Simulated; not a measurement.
# Se4Nb2Na2, r2SCAN: a self-consistent calculation at fixed positions

Program: an electronic-structure code (development build), plane waves with its own PAW datasets. The cell is strained, with displaced atoms. It was generated, and needn't be a real material.

## Input

Lengths are in Å, energies in eV and positions fractional. Keys for the starting density, mixing and convergence are left out.

```yaml
crystal:
  lattice:
    - [1.746868, 3.048172, 0.00118]
    - [-1.752646, 3.051508, -0.00076]
    - [0.008578, 0.001071, 15.442753]
  atoms:
    - { symbol: Se, position: [0.370774, 0.330123, 0.141301] }
    - { symbol: Se, position: [0.692366, 0.710284, 0.643199] }
    - { symbol: Se, position: [0.359798, 0.31609, 0.353044] }
    - { symbol: Se, position: [0.671872, 0.653569, 0.848867] }
    - { symbol: Nb, position: [0.985491, 0.006617, 0.248067] }
    - { symbol: Nb, position: [0.994122, 0.997987, 0.754428] }
    - { symbol: Na, position: [0.073091, 0.910281, 0.989897] }
    - { symbol: Na, position: [0.960848, 0.015769, 0.512619] }
kpoints:
  mp_grid: { grid: [6, 6, 2], shift: [0.0, 0.5, 0.0] }
magnetization:
  spin_polarized: false
scf:
  occupations: { method: fermi_dirac }
  lower_state_search: "off"
hamiltonian:
  pseudopotentials: { kind: paw }
  xc: r2scan
basis:
  ecutwfc: 500
```

## Result

- Free energy: -34025.5891 eV per cell, -4253.1986 eV per atom (its zero depends on the PAW datasets)
- Energy extrapolated to zero smearing: -34025.5810 eV per cell
- Valence electrons: 108
- k-points at the start of the run: 36
- Spin: not polarised

Electrons near each atom are the smooth valence density's integral over a sphere (radii in Å: Se 1.40, Nb 1.40, Na 1.40). The spheres may overlap, only waves up to 11 Å⁻¹ are summed, and the values aren't ionic charges.

| Atom | Electrons |
|---|---|
| Se 1 | 15.27 |
| Se 2 | 15.27 |
| Se 3 | 15.26 |
| Se 4 | 15.44 |
| Nb 5 | 11.40 |
| Nb 6 | 11.49 |
| Na 7 | 8.27 |
| Na 8 | 8.30 |

Long-wave Fourier components of the smooth valence density, as the integral over the cell of the density times exp(-iG·r), in electrons:

| h k l | d, Å | Re | Im |
|---|---|---|---|
| 0 0 1 | 15.443 | 0.33 | 1.59 |
| 0 0 2 | 7.721 | -22.0 | -0.58 |
| 0 0 3 | 5.148 | -1.25 | 1.84 |
| 0 0 4 | 3.861 | -12.7 | -4.69 |
| 0 0 5 | 3.088 | 2.41 | 4.40 |
| 1 1 0 | 3.050 | 4.65 | 6.57 |
| 0 1 0 | 3.038 | 7.28 | 2.76 |
| 1 0 0 | 3.033 | 2.45 | 3.09 |
| 1 1 1 | 2.992 | 32.3 | -4.98 |
| 1 1 -1 | 2.992 | -24.6 | 2.27 |
| 0 1 -1 | 2.981 | 28.0 | 1.52 |
| 0 1 1 | 2.980 | -34.7 | 4.19 |
| 1 0 1 | 2.977 | -29.5 | -0.12 |
| 1 0 -1 | 2.975 | 26.7 | -10.3 |

This state isn't known to be the ground state.
